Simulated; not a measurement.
# Ru2Sb4, r2SCAN with spin-orbit coupling: a self-consistent calculation at fixed positions

Program: an electronic-structure code (development build), plane waves with its own PAW datasets. The cell is a known structure type with other elements put in, at an estimated volume. It was generated, and needn't be a real material.

## Input

Lengths are in Å, energies in eV and positions fractional. Keys for the starting density, mixing and convergence are left out.

```yaml
crystal:
  lattice:
    - [5.734306, 0.0, 0.0]
    - [0.0, 6.602369, 0.0]
    - [0.0, 0.0, 3.217303]
  atoms:
    - { symbol: Ru, position: [0.0, 0.0, 0.0], spin: 2, spin_axis: [0.0, 0.0, 1.0] }
    - { symbol: Ru, position: [0.5, 0.5, 0.5], spin: 2, spin_axis: [0.0, 0.0, 1.0] }
    - { symbol: Sb, position: [0.1617, 0.3727, 0.0] }
    - { symbol: Sb, position: [0.8383, 0.6273, 0.0] }
    - { symbol: Sb, position: [0.6617, 0.1273, 0.5] }
    - { symbol: Sb, position: [0.3383, 0.8727, 0.5] }
kpoints:
  mp_grid: { grid: [3, 3, 6], shift: [0.0, 0.5, 0.0] }
magnetization:
  noncollinear: true
  spin_orbit: true
scf:
  occupations: { method: cold, width: 0.1768 }
hamiltonian:
  pseudopotentials: { kind: paw_fr }
  xc: r2scan
basis:
  ecutwfc: 500
```

## Result

- Free energy: -37722.1321 eV per cell, -6287.0220 eV per atom (its zero depends on the PAW datasets)
- Energy extrapolated to zero smearing: -37722.1317 eV per cell
- Valence electrons: 92
- k-points at the start of the run: 16
- Spin: spinor wavefunctions, with every site's spin moment under 0.01 μB

Electrons near each atom are the smooth valence density's integral over a sphere (radii in Å: Ru 1.40, Sb 1.40). The spheres may overlap, only waves up to 11 Å⁻¹ are summed, and the values aren't ionic charges.

| Atom | Electrons |
|---|---|
| Ru 1 | 15.33 |
| Ru 2 | 15.33 |
| Sb 3 | 13.40 |
| Sb 4 | 13.40 |
| Sb 5 | 13.40 |
| Sb 6 | 13.40 |

Long-wave Fourier components of the smooth valence density, as its integral over the cell times exp(-iG·r), in electrons:

| h k l | d, Å | Re | Im |
|---|---|---|---|
| 1 1 0 | 4.329 | 8.39 | 0.00 |
| 1 -1 0 | 4.329 | 8.39 | 0.00 |
| 0 2 0 | 3.301 | 19.8 | 0.00 |
| 0 1 1 | 2.892 | -5.27 | 0.00 |
| 0 1 -1 | 2.892 | -5.27 | 0.00 |
| 2 0 0 | 2.867 | 3.27 | 0.00 |
| 1 2 0 | 2.861 | 28.8 | 0.00 |
| 1 -2 0 | 2.861 | -28.8 | 0.00 |
| 1 0 1 | 2.806 | 36.0 | 0.00 |
| 1 0 -1 | 2.806 | 36.0 | 0.00 |
| 2 1 0 | 2.630 | -20.3 | 0.00 |
| 2 -1 0 | 2.630 | 20.3 | 0.00 |
| 1 1 1 | 2.582 | -18.9 | 0.00 |
| 1 1 -1 | 2.582 | -18.9 | 0.00 |

This state isn't known to be the ground state.
